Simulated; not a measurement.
# Sr2F2Bi2Rh4, r2SCAN: a self-consistent calculation at fixed positions

Program: an electronic-structure code (development build), plane waves with its own PAW datasets. The cell is a known structure type with other elements put in, at an estimated volume. It was generated, and needn't be a real material.

## Input

Lengths are in Å, energies in eV and positions fractional. Keys for the starting density, mixing and convergence are left out.

```yaml
crystal:
  lattice:
    - [3.85944158, 0.0, 0.0]
    - [0.0, 3.85944158, 0.0]
    - [0.0, 0.0, 13.07044208]
  atoms:
    - { symbol: Sr, position: [0.25, 0.25, 0.1025] }
    - { symbol: Sr, position: [0.75, 0.75, 0.8975] }
    - { symbol: F, position: [0.75, 0.25, 0.0] }
    - { symbol: F, position: [0.25, 0.75, 0.0] }
    - { symbol: Bi, position: [0.25, 0.25, 0.6286] }
    - { symbol: Bi, position: [0.75, 0.75, 0.3714] }
    - { symbol: Rh, position: [0.25, 0.25, 0.379] }
    - { symbol: Rh, position: [0.75, 0.75, 0.621] }
    - { symbol: Rh, position: [0.25, 0.25, 0.811] }
    - { symbol: Rh, position: [0.75, 0.75, 0.189] }
kpoints:
  mp_grid: { grid: [5, 5, 2], shift: [0.5, 0.5, 0.5] }
magnetization:
  spin_polarized: false
scf:
  occupations: { method: fermi_dirac }
  lower_state_search: "off"
hamiltonian:
  pseudopotentials: { kind: paw }
  xc: r2scan
basis:
  ecutwfc: 500
```

## Result

- Free energy: -59214.1584 eV per cell, -5921.4158 eV per atom (its zero depends on the PAW datasets)
- Energy extrapolated to zero smearing: -59214.0833 eV per cell
- Valence electrons: 132
- k-points at the start of the run: 6
- Spin: not polarised

Electrons near each atom are the smooth valence density's integral over a sphere (radii in Å: Sr 1.40, F 0.96, Bi 1.40, Rh 1.40). The spheres may overlap, only waves up to 11 Å⁻¹ are summed, and the values aren't ionic charges.

| Atom | Electrons |
|---|---|
| Sr 1 | 8.26 |
| Sr 2 | 8.26 |
| F 3 | 6.80 |
| F 4 | 6.80 |
| Bi 5 | 13.06 |
| Bi 6 | 13.06 |
| Rh 7 | 16.18 |
| Rh 8 | 16.18 |
| Rh 9 | 16.38 |
| Rh 10 | 16.38 |

Long-wave Fourier components of the smooth valence density, as its integral over the cell times exp(-iG·r), in electrons:

| h k l | d, Å | Re | Im |
|---|---|---|---|
| 0 0 1 | 13.070 | -2.55 | 0.00 |
| 0 0 2 | 6.535 | -4.01 | 0.00 |
| 0 0 3 | 4.357 | 16.8 | 0.00 |
| 0 1 1 | 3.701 | 12.9 | 0.00 |
| 0 1 -1 | 3.701 | -12.9 | 0.00 |
| 1 0 1 | 3.701 | 12.9 | 0.00 |
| 1 0 -1 | 3.701 | -12.9 | 0.00 |
| 0 1 2 | 3.323 | 12.0 | 0.00 |
| 0 1 -2 | 3.323 | -12.0 | 0.00 |
| 1 0 2 | 3.323 | 12.0 | 0.00 |
| 1 0 -2 | 3.323 | -12.0 | 0.00 |
| 0 0 4 | 3.268 | -36.0 | 0.00 |
| 0 1 3 | 2.889 | -23.0 | 0.00 |
| 0 1 -3 | 2.889 | 23.0 | 0.00 |

This state isn't known to be the ground state.
